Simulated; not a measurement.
# Eu4Ga4Sn4, PBE: a self-consistent calculation at fixed positions

Program: an electronic-structure code (development build), plane waves with its own PAW datasets. The cell is a known structure type with other elements put in, then strained and with its atoms displaced. It was generated, and needn't be a real material.

## Input

Lengths are in Å, energies in eV and positions fractional. Keys for the starting density, mixing and convergence are left out.

```yaml
crystal:
  lattice:
    - [2.116198, 3.666558, 0.001808]
    - [-2.098914, 3.656579, 0.057607]
    - [-0.23605, 0.145118, 18.319438]
  atoms:
    - { symbol: Eu, position: [0.066337, 0.023177, 0.995706] }
    - { symbol: Eu, position: [0.959176, 0.053107, 0.500702] }
    - { symbol: Eu, position: [0.020672, 0.041054, 0.241127] }
    - { symbol: Eu, position: [0.033603, 0.982649, 0.75719] }
    - { symbol: Ga, position: [0.701645, 0.62247, 0.167223] }
    - { symbol: Ga, position: [0.341293, 0.322757, 0.658668] }
    - { symbol: Ga, position: [0.656045, 0.724087, 0.34797] }
    - { symbol: Ga, position: [0.353935, 0.348393, 0.848995] }
    - { symbol: Sn, position: [0.354567, 0.333765, 0.112461] }
    - { symbol: Sn, position: [0.69227, 0.620251, 0.602533] }
    - { symbol: Sn, position: [0.32374, 0.257822, 0.388886] }
    - { symbol: Sn, position: [0.706813, 0.652799, 0.884395] }
kpoints:
  mp_grid: { grid: [5, 5, 1], shift: [0.0, 0.5, 0.5] }
magnetization:
  spin_polarized: false
scf:
  occupations: { method: fermi_dirac }
  lower_state_search: "off"
hamiltonian:
  pseudopotentials: { kind: paw }
  xc: pbe
basis:
  ecutwfc: 420
```

## Result

- Free energy: -74271.3946 eV per cell, -6189.2829 eV per atom (its zero depends on the PAW datasets)
- Energy extrapolated to zero smearing: -74269.7167 eV per cell
- Valence electrons: 176
- k-points at the start of the run: 13
- Spin: not polarised

Electrons near each atom are the smooth valence density's integral over a sphere (radii in Å: Eu 1.40, Ga 1.40, Sn 1.40). The spheres may overlap, only waves up to 11 Å⁻¹ are summed, and the values aren't ionic charges.

| Atom | Electrons |
|---|---|
| Eu 1 | 14.77 |
| Eu 2 | 14.85 |
| Eu 3 | 14.93 |
| Eu 4 | 14.82 |
| Ga 5 | 12.41 |
| Ga 6 | 12.19 |
| Ga 7 | 12.49 |
| Ga 8 | 12.40 |
| Sn 9 | 12.48 |
| Sn 10 | 12.52 |
| Sn 11 | 12.73 |
| Sn 12 | 12.62 |

Long-wave Fourier components of the smooth valence density, as its integral over the cell times exp(-iG·r), in electrons:

| h k l | d, Å | Re | Im |
|---|---|---|---|
| 0 0 1 | 18.313 | 0.36 | -0.25 |
| 0 0 2 | 9.156 | -9.87 | 2.18 |
| 0 0 3 | 6.104 | -7.39 | 3.85 |
| 0 0 4 | 4.578 | -18.8 | 3.01 |
| 0 0 5 | 3.663 | 8.99 | 2.51 |
| 1 1 0 | 3.661 | 0.66 | -12.6 |
| 1 0 0 | 3.660 | 7.06 | -2.00 |
| 0 1 0 | 3.644 | 6.90 | -10.7 |
| 1 1 1 | 3.601 | -8.10 | 5.33 |
| 1 0 -1 | 3.599 | -6.66 | -7.69 |
| 0 1 1 | 3.595 | 0.00 | -3.10 |
| 1 0 1 | 3.579 | 9.25 | -6.53 |
| 1 1 -1 | 3.579 | 16.9 | -5.91 |
| 0 1 -1 | 3.554 | -7.71 | 5.94 |

This state isn't known to be the ground state.
